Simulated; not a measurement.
# Ba2Cd2Sb2F2, PBE: a self-consistent calculation at fixed positions

Program: an electronic-structure code (development build), plane waves with its own PAW datasets. The cell is disordered. It was generated, and needn't be a real material.

## Input

Lengths are in Å, energies in eV and positions fractional. Keys for the starting density, mixing and convergence are left out.

```yaml
crystal:
  lattice:
    - [5.801675, -1.109917, 1.029186]
    - [-0.238244, 6.436153, 1.652321]
    - [-1.184706, -1.437789, 5.594334]
  atoms:
    - { symbol: Ba, position: [0.869648, 0.309982, 0.608635] }
    - { symbol: Ba, position: [0.207771, 0.111734, 0.10688] }
    - { symbol: Cd, position: [0.077996, 0.830412, 0.604942] }
    - { symbol: Cd, position: [0.621977, 0.846807, 0.831943] }
    - { symbol: Sb, position: [0.119997, 0.600757, 0.039097] }
    - { symbol: Sb, position: [0.627161, 0.524232, 0.172042] }
    - { symbol: F, position: [0.727975, 0.147685, 0.097126] }
    - { symbol: F, position: [0.321183, 0.627333, 0.392695] }
kpoints:
  mp_grid: { grid: [3, 3, 3], shift: [0.5, 0.0, 0.5] }
magnetization:
  spin_polarized: false
scf:
  occupations: { method: fermi_dirac }
  lower_state_search: "off"
hamiltonian:
  pseudopotentials: { kind: paw }
  xc: pbe
basis:
  ecutwfc: 420
```

## Result

- Free energy: -42995.9703 eV per cell, -5374.4963 eV per atom (its zero depends on the PAW datasets)
- Energy extrapolated to zero smearing: -42995.9110 eV per cell
- Valence electrons: 104
- k-points at the start of the run: 14
- Spin: not polarised

Electrons near each atom are the smooth valence density's integral over a sphere (radii in Å: Ba 1.40, Cd 1.40, Sb 1.40, F 0.96). The spheres may overlap, only waves up to 11 Å⁻¹ are summed, and the values aren't ionic charges.

| Atom | Electrons |
|---|---|
| Ba 1 | 7.36 |
| Ba 2 | 7.38 |
| Cd 3 | 18.69 |
| Cd 4 | 18.67 |
| Sb 5 | 13.10 |
| Sb 6 | 13.02 |
| F 7 | 6.64 |
| F 8 | 6.64 |

Long-wave Fourier components of the smooth valence density, as its integral over the cell times exp(-iG·r), in electrons:

| h k l | d, Å | Re | Im |
|---|---|---|---|
| 0 1 0 | 6.551 | -2.05 | 28.2 |
| 1 0 0 | 5.907 | 6.29 | 3.32 |
| 0 0 1 | 5.896 | 13.5 | 4.15 |
| 1 -1 0 | 4.816 | -7.89 | 1.92 |
| 0 1 1 | 4.403 | -20.8 | 17.9 |
| 0 1 -1 | 4.362 | 11.9 | -25.5 |
| 1 0 1 | 4.204 | -18.4 | 17.1 |
| 1 0 -1 | 4.142 | -7.43 | 2.94 |
| 1 1 0 | 4.055 | 12.3 | 4.25 |
| 1 -1 1 | 3.740 | -8.12 | 8.77 |
| 1 -1 -1 | 3.720 | 5.21 | 15.7 |
| 1 1 1 | 3.366 | -22.8 | -13.1 |
| 1 1 -1 | 3.316 | -15.7 | 12.8 |
| 0 2 0 | 3.275 | -4.38 | 1.32 |

This state isn't known to be the ground state.
